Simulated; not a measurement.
# Cu4S6Sn2, r2SCAN +U: a self-consistent calculation at fixed positions

Program: an electronic-structure code (development build), plane waves with its own PAW datasets. The cell is a crystal's, with a point defect. It was generated, and needn't be a real material.

## Input

Lengths are in Å, energies in eV and positions fractional. Keys for the starting density, mixing and convergence are left out.

```yaml
crystal:
  lattice:
    - [6.564551, -0.027603, 0.052194]
    - [3.306209, -5.876922, -0.060835]
    - [2.13402, -0.103926, -6.217111]
  atoms:
    - { symbol: Cu, position: [0.242754, 0.477454, 0.49904] }
    - { symbol: Cu, position: [0.732001, 0.51818, 0.000375] }
    - { symbol: Cu, position: [0.385567, 0.178603, 0.024844] }
    - { symbol: Cu, position: [0.568336, 0.826548, 0.511738] }
    - { symbol: S, position: [0.779051, 0.152767, 0.894676] }
    - { symbol: S, position: [0.935026, 0.844366, 0.384052] }
    - { symbol: Sn, position: [0.592697, 0.525764, 0.378954] }
    - { symbol: S, position: [0.120632, 0.477959, 0.88641] }
    - { symbol: S, position: [0.461505, 0.816118, 0.88216] }
    - { symbol: S, position: [0.285405, 0.189318, 0.378566] }
    - { symbol: S, position: [0.084364, 0.818761, 0.000124] }
    - { symbol: Sn, position: [0.902687, 0.185873, 0.493958] }
kpoints:
  mp_grid: { grid: [3, 3, 3], shift: [0.5, 0.0, 0.0] }
magnetization:
  spin_polarized: false
scf:
  occupations: { method: fermi_dirac }
  lower_state_search: "off"
hamiltonian:
  pseudopotentials: { kind: paw }
  xc: r2scan
  hubbard:
    projectors: all-electron-ortho-atomic
    sites: [{ species: Cu, l: d, u_eff: 3.87 }]
basis:
  ecutwfc: 500
```

## Result

- Free energy: -44032.6694 eV per cell, -3669.3891 eV per atom (its zero depends on the PAW datasets)
- Energy extrapolated to zero smearing: -44032.5833 eV per cell
- Valence electrons: 140
- k-points at the start of the run: 14
- Spin: not polarised

Electrons near each atom are the smooth valence density's integral over a sphere (radii in Å: Cu 1.40, S 1.32, Sn 1.40). The spheres may overlap, only waves up to 11 Å⁻¹ are summed, and the values aren't ionic charges.

| Atom | Electrons |
|---|---|
| Cu 1 | 18.92 |
| Cu 2 | 18.88 |
| Cu 3 | 18.79 |
| Cu 4 | 18.83 |
| S 5 | 5.32 |
| S 6 | 5.36 |
| Sn 7 | 12.73 |
| S 8 | 5.35 |
| S 9 | 5.38 |
| S 10 | 5.62 |
| S 11 | 5.12 |
| Sn 12 | 12.56 |

Eigenvalues of the Hubbard occupation matrices (for one spin):

- Cu 1 3d: 0.96 0.97 0.99 0.99 0.99
- Cu 2 3d: 0.96 0.97 0.98 0.99 0.99
- Cu 3 3d: 0.97 0.98 0.98 0.99 0.99
- Cu 4 3d: 0.97 0.97 0.98 0.99 0.99

Long-wave Fourier components of the smooth valence density, as its integral over the cell times exp(-iG·r), in electrons:

| h k l | d, Å | Re | Im |
|---|---|---|---|
| 0 0 1 | 6.232 | -12.1 | -7.52 |
| 0 1 0 | 5.861 | -19.8 | -6.05 |
| 1 0 0 | 5.503 | -23.6 | 3.87 |
| 1 1 0 | 5.494 | -15.2 | -11.6 |
| 1 1 1 | 4.897 | -9.33 | -8.05 |
| 1 0 1 | 4.808 | -0.53 | 9.67 |
| 0 1 1 | 4.335 | -1.40 | -9.51 |
| 0 1 -1 | 4.207 | 4.72 | -17.4 |
| 1 0 -1 | 3.669 | -1.18 | 1.26 |
| 1 1 -1 | 3.626 | -6.52 | -3.87 |
| 1 -1 0 | 3.312 | 13.4 | 6.56 |
| 1 2 0 | 3.307 | 5.39 | 2.23 |
| 2 1 1 | 3.223 | -0.57 | -5.57 |
| 1 2 1 | 3.188 | 20.0 | 69.2 |

This state isn't known to be the ground state.
